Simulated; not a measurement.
# Cr2Sb4, PBE with spin-orbit coupling: a self-consistent calculation at fixed positions

Program: an electronic-structure code (development build), plane waves with its own PAW datasets. The cell matches entry 9012573 of the Crystallography Open Database, at 0.985 times its volume per atom.

## Input

Lengths are in Å, energies in eV and positions fractional. Keys for the starting density, mixing and convergence are left out.

```yaml
crystal:
  lattice:
    - [5.996908, 0.0, 0.0]
    - [0.0, 6.838913, 0.0]
    - [0.0, 0.0, 3.254896]
  atoms:
    - { symbol: Cr, position: [0.0, 0.0, 0.0] }
    - { symbol: Cr, position: [0.5, 0.5, 0.5] }
    - { symbol: Sb, position: [0.1764, 0.3638, 0.0] }
    - { symbol: Sb, position: [0.8236, 0.6362, 0.0] }
    - { symbol: Sb, position: [0.6764, 0.1362, 0.5] }
    - { symbol: Sb, position: [0.3236, 0.8638, 0.5] }
kpoints:
  mp_grid: { grid: [3, 3, 6], shift: [0.0, 0.5, 0.5] }
magnetization:
  noncollinear: true
  spin_orbit: true
scf:
  occupations: { method: fermi_dirac }
hamiltonian:
  pseudopotentials: { kind: paw_fr }
  xc: pbe
basis:
  ecutwfc: 420
```

## Result

- Free energy: -32701.7444 eV per cell, -5450.2907 eV per atom (its zero depends on the PAW datasets)
- Energy extrapolated to zero smearing: -32701.5863 eV per cell
- Valence electrons: 88
- k-points at the start of the run: 12
- Spin: spinor wavefunctions, with every site's spin moment under 0.01 μB

Electrons near each atom are the smooth valence density's integral over a sphere (radii in Å: Cr 1.40, Sb 1.40). The spheres may overlap, only waves up to 11 Å⁻¹ are summed, and the values aren't ionic charges.

| Atom | Electrons |
|---|---|
| Cr 1 | 13.35 |
| Cr 2 | 13.35 |
| Sb 3 | 13.18 |
| Sb 4 | 13.18 |
| Sb 5 | 13.18 |
| Sb 6 | 13.18 |

Long-wave Fourier components of the smooth valence density, as its integral over the cell times exp(-iG·r), in electrons:

| h k l | d, Å | Re | Im |
|---|---|---|---|
| 1 1 0 | 4.509 | 9.64 | 0.00 |
| 1 -1 0 | 4.509 | 9.64 | 0.00 |
| 0 2 0 | 3.420 | 14.8 | 0.00 |
| 2 0 0 | 2.998 | -2.71 | 0.00 |
| 1 2 0 | 2.970 | 31.1 | 0.00 |
| 1 -2 0 | 2.970 | -31.1 | 0.00 |
| 0 1 1 | 2.939 | -4.36 | 0.00 |
| 0 1 -1 | 2.939 | -4.36 | 0.00 |
| 1 0 1 | 2.861 | 33.4 | 0.00 |
| 1 0 -1 | 2.861 | 33.4 | 0.00 |
| 2 1 0 | 2.746 | -19.8 | 0.00 |
| 2 -1 0 | 2.746 | 19.8 | 0.00 |
| 1 1 1 | 2.639 | -21.3 | 0.00 |
| 1 1 -1 | 2.639 | -21.3 | 0.00 |

A later search on this cell and these settings reached a state 157 meV per atom lower, so the state above isn't the ground state.
